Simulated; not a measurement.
# IrHf, HSE06: a self-consistent calculation at fixed positions

Program: an electronic-structure code (development build), plane waves with its own PAW datasets. The cell is a known structure type with other elements put in, then strained and with its atoms displaced. It was generated, and needn't be a real material.

## Input

Lengths are in Å, energies in eV and positions fractional. Keys for the starting density, mixing and convergence are left out.

```yaml
crystal:
  lattice:
    - [3.250883, 0.052393, 0.062774]
    - [0.052393, 3.202006, -0.114112]
    - [0.062774, -0.114112, 3.197662]
  atoms:
    - { symbol: Ir, position: [0.517661, 0.444516, 0.51195] }
    - { symbol: Hf, position: [0.023748, 0.053101, 0.909352] }
kpoints:
  mp_grid: { grid: [4, 4, 4], shift: [0, 0, 0] }
magnetization:
  spin_polarized: false
scf:
  occupations: { method: fermi_dirac, width: 0.0262 }
hamiltonian:
  pseudopotentials: { kind: paw }
  xc: hse06
basis:
  ecutwfc: 420
```

## Result

The hybrid ran on the mesh above. Its free energy and density were then corrected to a 6×6×6 mesh, by adding the change that a PBE run showed between the two meshes.

- Free energy: -27659.5763 eV per cell, -13829.7881 eV per atom (its zero depends on the PAW datasets)
- Valence electrons: 43
- k-points at the start of the run: 36
- Spin: not polarised

Electrons near each atom are the smooth valence density's integral over a sphere (radii in Å: Ir 1.40, Hf 1.40). The spheres may overlap, only waves up to 11 Å⁻¹ are summed, and the values aren't ionic charges.

| Atom | Electrons |
|---|---|
| Ir 1 | 16.42 |
| Hf 2 | 24.41 |

Long-wave Fourier components of the smooth valence density, as its integral over the cell times exp(-iG·r), in electrons:

| h k l | d, Å | Re | Im |
|---|---|---|---|
| 1 0 0 | 3.248 | 7.32 | -1.53 |
| 0 1 0 | 3.195 | 7.13 | -9.65 |
| 0 0 1 | 3.190 | 4.61 | 10.6 |
| 0 1 -1 | 2.343 | 15.5 | -8.15 |
| 1 0 1 | 2.323 | 20.1 | 4.44 |
| 1 1 0 | 2.318 | 19.6 | -4.86 |
| 1 -1 0 | 2.239 | 19.6 | -0.54 |
| 1 0 -1 | 2.231 | 17.1 | -9.20 |
| 0 1 1 | 2.180 | 19.4 | 4.91 |
| 1 -1 1 | 1.904 | 4.01 | 10.4 |
| 1 1 -1 | 1.896 | 0.90 | -11.4 |
| 1 1 1 | 1.855 | 6.29 | 0.18 |
| 1 -1 -1 | 1.768 | 5.59 | -2.27 |
| 2 0 0 | 1.624 | 12.0 | -3.42 |

This state isn't known to be the ground state.
